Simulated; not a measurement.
# O2Na5CuSNi, a composed functional: a self-consistent calculation at fixed positions

Program: an electronic-structure code (development build), plane waves with its own PAW datasets. The cell is a crystal's, with a point defect. It was generated, and needn't be a real material.

## Input

Lengths are in Å, energies in eV and positions fractional. Keys for the starting density, mixing and convergence are left out.

```yaml
crystal:
  lattice:
    - [4.792773, 0.060359, 0.019046]
    - [0.060359, 4.494314, -0.062591]
    - [0.034291, -0.11269, 8.576355]
  atoms:
    - { symbol: O, position: [0.987944, 0.012233, 0.253479] }
    - { symbol: O, position: [0.048601, 0.009599, 0.761858] }
    - { symbol: Na, position: [0.508995, 0.995447, 0.255811] }
    - { symbol: Na, position: [0.022983, 0.51939, 0.269726] }
    - { symbol: Na, position: [0.54722, 0.962174, 0.724664] }
    - { symbol: Na, position: [0.017246, 0.504374, 0.72085] }
    - { symbol: Cu, position: [0.000251, 0.011626, 0.999161] }
    - { symbol: Na, position: [0.996635, 0.013735, 0.497148] }
    - { symbol: S, position: [0.479316, 0.483833, 0.494976] }
    - { symbol: Ni, position: [0.461707, 0.606394, 0.922724] }
kpoints:
  mp_grid: { grid: [4, 4, 2], shift: [0.5, 0.5, 0.5] }
magnetization:
  spin_polarized: false
scf:
  occupations: { method: fermi_dirac, width: 0.0444 }
  lower_state_search: "off"
hamiltonian:
  pseudopotentials: { kind: paw }
  xc: { exchange: r2scan, correlation: pbe }
basis:
  ecutwfc: 500
```

## Result

- Free energy: -21961.6408 eV per cell, -2196.1641 eV per atom (its zero depends on the PAW datasets)
- Energy extrapolated to zero smearing: -21961.6114 eV per cell
- Valence electrons: 100
- k-points at the start of the run: 16
- Spin: not polarised

Electrons near each atom are the smooth valence density's integral over a sphere (radii in Å: O 0.95, Na 1.40, Cu 1.40, S 1.32, Ni 1.38). The spheres may overlap, only waves up to 11 Å⁻¹ are summed, and the values aren't ionic charges.

| Atom | Electrons |
|---|---|
| O 1 | 5.61 |
| O 2 | 5.59 |
| Na 3 | 8.30 |
| Na 4 | 8.41 |
| Na 5 | 8.40 |
| Na 6 | 8.41 |
| Cu 7 | 18.19 |
| Na 8 | 8.45 |
| S 9 | 5.26 |
| Ni 10 | 17.03 |

Long-wave Fourier components of the smooth valence density, as its integral over the cell times exp(-iG·r), in electrons:

| h k l | d, Å | Re | Im |
|---|---|---|---|
| 0 0 1 | 8.574 | 15.5 | 7.62 |
| 1 0 0 | 4.791 | 15.6 | -4.82 |
| 0 1 0 | 4.492 | 18.3 | 9.87 |
| 0 0 2 | 4.287 | -2.85 | 11.9 |
| 1 0 1 | 4.198 | 0.92 | -9.98 |
| 1 0 -1 | 4.168 | -2.56 | 3.75 |
| 0 1 -1 | 4.024 | 8.67 | 13.7 |
| 0 1 1 | 3.935 | -2.08 | 1.97 |
| 1 1 0 | 3.321 | 20.0 | -5.15 |
| 1 -1 0 | 3.235 | 16.4 | 17.5 |
| 1 0 2 | 3.208 | 5.28 | -11.2 |
| 1 0 -2 | 3.181 | -1.65 | 7.57 |
| 0 1 -2 | 3.144 | 9.57 | 9.62 |
| 1 1 -1 | 3.111 | 14.8 | -12.3 |

This state isn't known to be the ground state.
